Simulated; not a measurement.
# Pt4Al4Ca4, a composed functional: a self-consistent calculation at fixed positions

Program: an electronic-structure code (development build), plane waves with its own PAW datasets. The cell is strained, with displaced atoms. It was generated, and needn't be a real material.

## Input

Lengths are in Å, energies in eV and positions fractional. Keys for the starting density, mixing and convergence are left out.

```yaml
crystal:
  lattice:
    - [7.213653, 0.041592, 0.000695]
    - [0.0249, 4.402605, 0.00536]
    - [0.000753, 0.009697, 7.96843]
  atoms:
    - { symbol: Pt, position: [0.799472, 0.247623, 0.343399] }
    - { symbol: Pt, position: [0.702589, 0.742821, 0.885062] }
    - { symbol: Pt, position: [0.296542, 0.274339, 0.130436] }
    - { symbol: Pt, position: [0.191533, 0.715452, 0.603562] }
    - { symbol: Al, position: [0.139808, 0.230917, 0.422087] }
    - { symbol: Al, position: [0.381144, 0.762183, 0.969699] }
    - { symbol: Al, position: [0.643534, 0.2718, 0.060144] }
    - { symbol: Al, position: [0.846092, 0.720131, 0.586722] }
    - { symbol: Ca, position: [0.465064, 0.761714, 0.334873] }
    - { symbol: Ca, position: [0.045634, 0.225161, 0.822093] }
    - { symbol: Ca, position: [0.988977, 0.777243, 0.167791] }
    - { symbol: Ca, position: [0.510847, 0.242626, 0.659231] }
kpoints:
  mp_grid: { grid: [3, 4, 3], shift: [0.0, 0.5, 0.0] }
magnetization:
  spin_polarized: false
scf:
  occupations: { method: fermi_dirac }
  lower_state_search: "off"
hamiltonian:
  pseudopotentials: { kind: paw }
  xc: { exchange: { b88: 0.58, rpw86: 0.42 }, correlation: pbesol }
basis:
  ecutwfc: 420
```

## Result

- Free energy: -59896.3188 eV per cell, -4991.3599 eV per atom (its zero depends on the PAW datasets)
- Energy extrapolated to zero smearing: -59896.2004 eV per cell
- Valence electrons: 124
- k-points at the start of the run: 18
- Spin: not polarised

Electrons near each atom are the smooth valence density's integral over a sphere (radii in Å: Pt 1.40, Al 1.40, Ca 1.40). The spheres may overlap, only waves up to 11 Å⁻¹ are summed, and the values aren't ionic charges.

| Atom | Electrons |
|---|---|
| Pt 1 | 17.02 |
| Pt 2 | 17.10 |
| Pt 3 | 17.11 |
| Pt 4 | 17.05 |
| Al 5 | 2.23 |
| Al 6 | 2.25 |
| Al 7 | 2.25 |
| Al 8 | 2.08 |
| Ca 9 | 8.55 |
| Ca 10 | 8.49 |
| Ca 11 | 8.54 |
| Ca 12 | 8.46 |

Long-wave Fourier components of the smooth valence density, as its integral over the cell times exp(-iG·r), in electrons:

| h k l | d, Å | Re | Im |
|---|---|---|---|
| 0 0 1 | 7.968 | 0.78 | -5.23 |
| 1 0 0 | 7.213 | 0.89 | -2.54 |
| 1 0 1 | 5.348 | -1.84 | 4.04 |
| 1 0 -1 | 5.347 | -2.41 | 4.44 |
| 0 1 0 | 4.402 | -2.60 | -0.17 |
| 0 0 2 | 3.984 | -11.8 | -1.83 |
| 0 1 1 | 3.857 | -14.6 | -2.42 |
| 0 1 -1 | 3.849 | 16.5 | -0.11 |
| 1 1 0 | 3.777 | 0.12 | 4.06 |
| 1 -1 0 | 3.739 | 2.13 | 2.79 |
| 2 0 0 | 3.607 | -17.4 | -2.02 |
| 1 0 2 | 3.488 | -42.6 | -5.14 |
| 1 0 -2 | 3.487 | 37.9 | -3.08 |
| 1 1 1 | 3.416 | -29.1 | -8.10 |

This state isn't known to be the ground state.
